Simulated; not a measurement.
# KSmS2, a composed functional +U: a self-consistent calculation at fixed positions

Program: an electronic-structure code (development build), plane waves with its own PAW datasets. The cell is a slab in vacuum. It was generated, and needn't be a real material.

## Input

Lengths are in Å, energies in eV and positions fractional. Keys for the starting density, mixing and convergence are left out.

```yaml
crystal:
  lattice:
    - [4.12892, 0.0, 0.0]
    - [-1.992717, 7.386087, 0.0]
    - [0.0, 0.0, 14.257297]
  atoms:
    - { symbol: K, position: [0.407613, 0.91986, 0.190059] }
    - { symbol: Sm, position: [0.711498, 0.484447, 0.089496] }
    - { symbol: S, position: [0.279279, 0.69163, 0.025189] }
    - { symbol: S, position: [0.971901, 0.271456, 0.170936] }
kpoints:
  mp_grid: { grid: [5, 3, 1], shift: [0.0, 0.0, 0.0] }
magnetization:
  spin_polarized: true
scf:
  occupations: { method: fermi_dirac }
hamiltonian:
  pseudopotentials: { kind: paw }
  xc: { exchange: pbe, correlation: pbe }
  hubbard:
    projectors: all-electron-ortho-atomic
    sites: [{ species: Sm, l: f, u_eff: 4.38 }]
basis:
  ecutwfc: 420
```

## Result

- Free energy: -11589.5872 eV per cell, -2897.3968 eV per atom (its zero depends on the PAW datasets)
- Energy extrapolated to zero smearing: -11589.5787 eV per cell
- Valence electrons: 37
- k-points at the start of the run: 8
- Spin: collinear
- Total spin moment of the cell: about 5.0 μB

Electrons near each atom are the smooth valence density's integral over a sphere (radii in Å: K 1.40, Sm 1.40, S 1.32). The spheres may overlap, only waves up to 11 Å⁻¹ are summed, and the values aren't ionic charges. The spin moments are the program's own, from other spheres that don't overlap.

| Atom | Electrons | Spin moment, μB |
|---|---|---|
| K 1 | 7.84 | 0.00 |
| Sm 2 | 13.71 | 5.14 |
| S 3 | 5.30 | -0.11 |
| S 4 | 5.33 | -0.10 |

Eigenvalues of the Hubbard occupation matrices (spin up; spin down):

- Sm 2 4f: 0.04 0.27 1.00 1.00 1.00 1.00 1.00; 0.00 0.00 0.00 0.00 0.01 0.01 0.02

Long-wave Fourier components of the smooth valence density, as its integral over the cell times exp(-iG·r), in electrons:

| h k l | d, Å | Re | Im |
|---|---|---|---|
| 0 0 1 | 14.257 | 24.9 | -22.2 |
| 0 1 0 | 7.386 | -9.69 | 2.01 |
| 0 0 2 | 7.129 | 2.51 | -24.1 |
| 0 1 1 | 6.558 | -12.4 | 4.73 |
| 0 1 -1 | 6.558 | -9.64 | 0.81 |
| 0 1 2 | 5.129 | -12.3 | 12.1 |
| 0 1 -2 | 5.129 | -9.62 | -3.87 |
| 0 0 3 | 4.752 | -8.14 | -10.8 |
| 0 1 3 | 3.997 | -4.60 | 18.4 |
| 0 1 -3 | 3.997 | -4.16 | -9.11 |
| 1 0 0 | 3.986 | -4.47 | 3.73 |
| 1 -1 0 | 3.966 | -9.32 | -5.10 |
| 1 0 1 | 3.839 | -0.52 | 6.85 |
| 1 0 -1 | 3.839 | -5.05 | 1.09 |

This state isn't known to be the ground state. An open f shell has many self-consistent states, and a run often ends in a higher one.
